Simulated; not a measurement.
# Te6KVCs2, ωPBEh: a self-consistent calculation at fixed positions

Program: an electronic-structure code (development build), plane waves with its own PAW datasets. The cell is a known structure type with other elements put in, at an estimated volume. It was generated, and needn't be a real material.

## Input

Lengths are in Å, energies in eV and positions fractional. Keys for the starting density, mixing and convergence are left out.

```yaml
crystal:
  lattice:
    - [0.0, 5.337236, 5.337236]
    - [5.337236, 0.0, 5.337236]
    - [5.337236, 5.337236, 0.0]
  atoms:
    - { symbol: Te, position: [0.785, 0.215, 0.215] }
    - { symbol: Te, position: [0.215, 0.785, 0.215] }
    - { symbol: Te, position: [0.215, 0.785, 0.785] }
    - { symbol: Te, position: [0.785, 0.215, 0.785] }
    - { symbol: Te, position: [0.215, 0.215, 0.785] }
    - { symbol: Te, position: [0.785, 0.785, 0.215] }
    - { symbol: K, position: [0.5, 0.5, 0.5] }
    - { symbol: V, position: [0.0, 0.0, 0.0] }
    - { symbol: Cs, position: [0.25, 0.25, 0.25] }
    - { symbol: Cs, position: [0.75, 0.75, 0.75] }
kpoints:
  mp_grid: { grid: [2, 2, 2], shift: [0, 0, 0] }
magnetization:
  spin_polarized: false
scf:
  occupations: { method: fermi_dirac }
hamiltonian:
  pseudopotentials: { kind: paw }
  xc: wpbeh
basis:
  ecutwfc: 420
```

## Result

The hybrid ran on the mesh above. Its free energy and density were then corrected to a 3×3×3 mesh, by adding the change that a PBE run showed between the two meshes.

- Free energy: -57677.1298 eV per cell, -5767.7130 eV per atom (its zero depends on the PAW datasets)
- Valence electrons: 136
- k-points at the start of the run: 3
- Spin: not polarised

Electrons near each atom are the smooth valence density's integral over a sphere (radii in Å: Te 1.40, K 1.40, V 1.40, Cs 1.40). The spheres may overlap, only waves up to 11 Å⁻¹ are summed, and the values aren't ionic charges.

| Atom | Electrons |
|---|---|
| Te 1 | 14.29 |
| Te 2 | 14.29 |
| Te 3 | 14.29 |
| Te 4 | 14.29 |
| Te 5 | 14.29 |
| Te 6 | 14.29 |
| K 7 | 8.03 |
| V 8 | 13.90 |
| Cs 9 | 6.70 |
| Cs 10 | 6.70 |

Long-wave Fourier components of the smooth valence density, as its integral over the cell times exp(-iG·r), in electrons:

| h k l | d, Å | Re | Im |
|---|---|---|---|
| 0 0 1 | 6.163 | 22.0 | 0.00 |
| 0 1 0 | 6.163 | 22.0 | 0.00 |
| 1 0 0 | 6.163 | 22.0 | 0.00 |
| 1 1 1 | 6.163 | 22.0 | 0.00 |
| 0 1 1 | 5.337 | 35.0 | 0.00 |
| 1 0 1 | 5.337 | 35.0 | 0.00 |
| 1 1 0 | 5.337 | 35.0 | 0.00 |
| 0 1 -1 | 3.774 | 6.21 | 0.00 |
| 1 0 -1 | 3.774 | 6.21 | 0.00 |
| 1 1 2 | 3.774 | 6.21 | 0.00 |
| 1 2 1 | 3.774 | 6.21 | 0.00 |
| 1 -1 0 | 3.774 | 6.21 | 0.00 |
| 2 1 1 | 3.774 | 6.21 | 0.00 |
| 0 1 2 | 3.219 | 0.04 | 0.00 |

This state isn't known to be the ground state.
